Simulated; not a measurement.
# Ni4Al, PBE: a self-consistent calculation at fixed positions

Program: an electronic-structure code (development build), plane waves with its own PAW datasets. The cell is a known structure type with other elements put in, then strained and with its atoms displaced. It was generated, and needn't be a real material.

## Input

Lengths are in Å, energies in eV and positions fractional. Keys for the starting density, mixing and convergence are left out.

```yaml
crystal:
  lattice:
    - [-0.007645, 0.003407, 3.356518]
    - [2.806597, -2.625033, 1.669347]
    - [2.892077, 2.702868, -1.681676]
  atoms:
    - { symbol: Ni, position: [0.425416, 0.799706, 0.599239] }
    - { symbol: Ni, position: [0.144662, 0.396961, 0.771834] }
    - { symbol: Ni, position: [0.604954, 0.198699, 0.427502] }
    - { symbol: Ni, position: [0.81735, 0.548762, 0.18663] }
    - { symbol: Al, position: [0.004798, 0.980486, 0.981157] }
kpoints:
  mp_grid: { grid: [6, 5, 5], shift: [0.0, 0.0, 0.5] }
magnetization:
  spin_polarized: false
scf:
  occupations: { method: fermi_dirac }
  lower_state_search: "off"
hamiltonian:
  pseudopotentials: { kind: paw }
  xc: pbe
basis:
  ecutwfc: 420
```

## Result

- Free energy: -23896.9700 eV per cell, -4779.3940 eV per atom (its zero depends on the PAW datasets)
- Energy extrapolated to zero smearing: -23896.8783 eV per cell
- Valence electrons: 75
- k-points at the start of the run: 76
- Spin: not polarised

Electrons near each atom are the smooth valence density's integral over a sphere (radii in Å: Ni 1.38, Al 1.40). The spheres may overlap, only waves up to 11 Å⁻¹ are summed, and the values aren't ionic charges.

| Atom | Electrons |
|---|---|
| Ni 1 | 18.37 |
| Ni 2 | 18.43 |
| Ni 3 | 18.35 |
| Ni 4 | 18.23 |
| Al 5 | 2.94 |

Long-wave Fourier components of the smooth valence density, as its integral over the cell times exp(-iG·r), in electrons:

| h k l | d, Å | Re | Im |
|---|---|---|---|
| 0 0 1 | 3.948 | -16.8 | 3.41 |
| 0 1 0 | 3.838 | -15.8 | -4.36 |
| 1 0 -1 | 2.898 | -5.90 | -0.02 |
| 1 1 0 | 2.886 | -14.9 | -7.08 |
| 0 1 1 | 2.848 | -14.4 | 3.36 |
| 1 0 0 | 2.843 | -8.27 | 3.79 |
| 1 1 -1 | 2.837 | -11.0 | 1.27 |
| 0 1 -1 | 2.665 | -11.5 | -0.23 |
| 1 0 -2 | 2.030 | -17.1 | 2.75 |
| 1 1 1 | 2.024 | -8.21 | -7.40 |
| 1 -1 -1 | 2.001 | 40.0 | -3.87 |
| 1 2 0 | 1.992 | 39.1 | 7.40 |
| 0 0 2 | 1.974 | -7.71 | -6.26 |
| 1 0 1 | 1.974 | 39.4 | 1.22 |

This state isn't known to be the ground state.
